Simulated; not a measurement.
# I4Se4Cu3Hg4, r2SCAN: a self-consistent calculation at fixed positions

Program: an electronic-structure code (development build), plane waves with its own PAW datasets. The cell is a crystal's, with a point defect. It was generated, and needn't be a real material.

## Input

Lengths are in Å, energies in eV and positions fractional. Keys for the starting density, mixing and convergence are left out.

```yaml
crystal:
  lattice:
    - [7.068941, 0.05111, 0.073458]
    - [0.059364, 8.413578, 0.063643]
    - [0.071474, 0.053314, 6.93524]
  atoms:
    - { symbol: I, position: [0.911466, 0.628346, 0.406932] }
    - { symbol: I, position: [0.091081, 0.366785, 0.901128] }
    - { symbol: I, position: [0.589032, 0.127965, 0.902249] }
    - { symbol: I, position: [0.409455, 0.86868, 0.40414] }
    - { symbol: Se, position: [0.110367, 0.842407, 0.878806] }
    - { symbol: Se, position: [0.895325, 0.153382, 0.382325] }
    - { symbol: Se, position: [0.391181, 0.351104, 0.381554] }
    - { symbol: Se, position: [0.61155, 0.656684, 0.878594] }
    - { symbol: Cu, position: [0.077486, 0.361787, 0.297301] }
    - { symbol: Cu, position: [0.914051, 0.639191, 0.797513] }
    - { symbol: Cu, position: [0.418308, 0.865597, 0.792072] }
    - { symbol: Hg, position: [0.028668, 0.955205, 0.180482] }
    - { symbol: Hg, position: [0.967699, 0.03578, 0.675539] }
    - { symbol: Hg, position: [0.462055, 0.456933, 0.686283] }
    - { symbol: Hg, position: [0.531806, 0.54193, 0.183206] }
kpoints:
  mp_grid: { grid: [3, 2, 3], shift: [0.5, 0.5, 0.5] }
magnetization:
  spin_polarized: false
scf:
  occupations: { method: fermi_dirac, width: 0.0208 }
  lower_state_search: "off"
hamiltonian:
  pseudopotentials: { kind: paw }
  xc: r2scan
basis:
  ecutwfc: 500
```

## Result

- Free energy: -127231.8243 eV per cell, -8482.1216 eV per atom (its zero depends on the PAW datasets)
- Energy extrapolated to zero smearing: -127231.8206 eV per cell
- Valence electrons: 269
- k-points at the start of the run: 9
- Spin: not polarised

Electrons near each atom are the smooth valence density's integral over a sphere (radii in Å: I 1.40, Se 1.40, Cu 1.40, Hg 1.40). The spheres may overlap, only waves up to 11 Å⁻¹ are summed, and the values aren't ionic charges.

| Atom | Electrons |
|---|---|
| I 1 | 15.15 |
| I 2 | 15.12 |
| I 3 | 15.11 |
| I 4 | 15.11 |
| Se 5 | 15.48 |
| Se 6 | 15.38 |
| Se 7 | 15.35 |
| Se 8 | 15.47 |
| Cu 9 | 18.67 |
| Cu 10 | 18.71 |
| Cu 11 | 18.67 |
| Hg 12 | 18.73 |
| Hg 13 | 18.78 |
| Hg 14 | 18.71 |
| Hg 15 | 18.78 |

Long-wave Fourier components of the smooth valence density, as its integral over the cell times exp(-iG·r), in electrons:

| h k l | d, Å | Re | Im |
|---|---|---|---|
| 0 1 0 | 8.412 | -11.4 | 15.1 |
| 1 0 0 | 7.067 | 16.0 | -8.81 |
| 0 0 1 | 6.934 | 3.58 | 18.1 |
| 1 1 0 | 5.449 | 19.4 | -15.9 |
| 0 1 1 | 5.390 | -26.9 | 29.3 |
| 1 -1 0 | 5.374 | 33.5 | 6.24 |
| 0 1 -1 | 5.311 | 32.6 | 6.65 |
| 1 0 1 | 5.001 | -12.5 | -11.8 |
| 1 0 -1 | 4.899 | 2.18 | 18.0 |
| 1 1 1 | 4.338 | -7.30 | -8.58 |
| 1 -1 1 | 4.260 | 13.1 | -26.0 |
| 1 -1 -1 | 4.235 | -21.6 | 2.53 |
| 1 1 -1 | 4.232 | 3.36 | 1.22 |
| 0 2 0 | 4.206 | 24.1 | 18.0 |

This state isn't known to be the ground state.
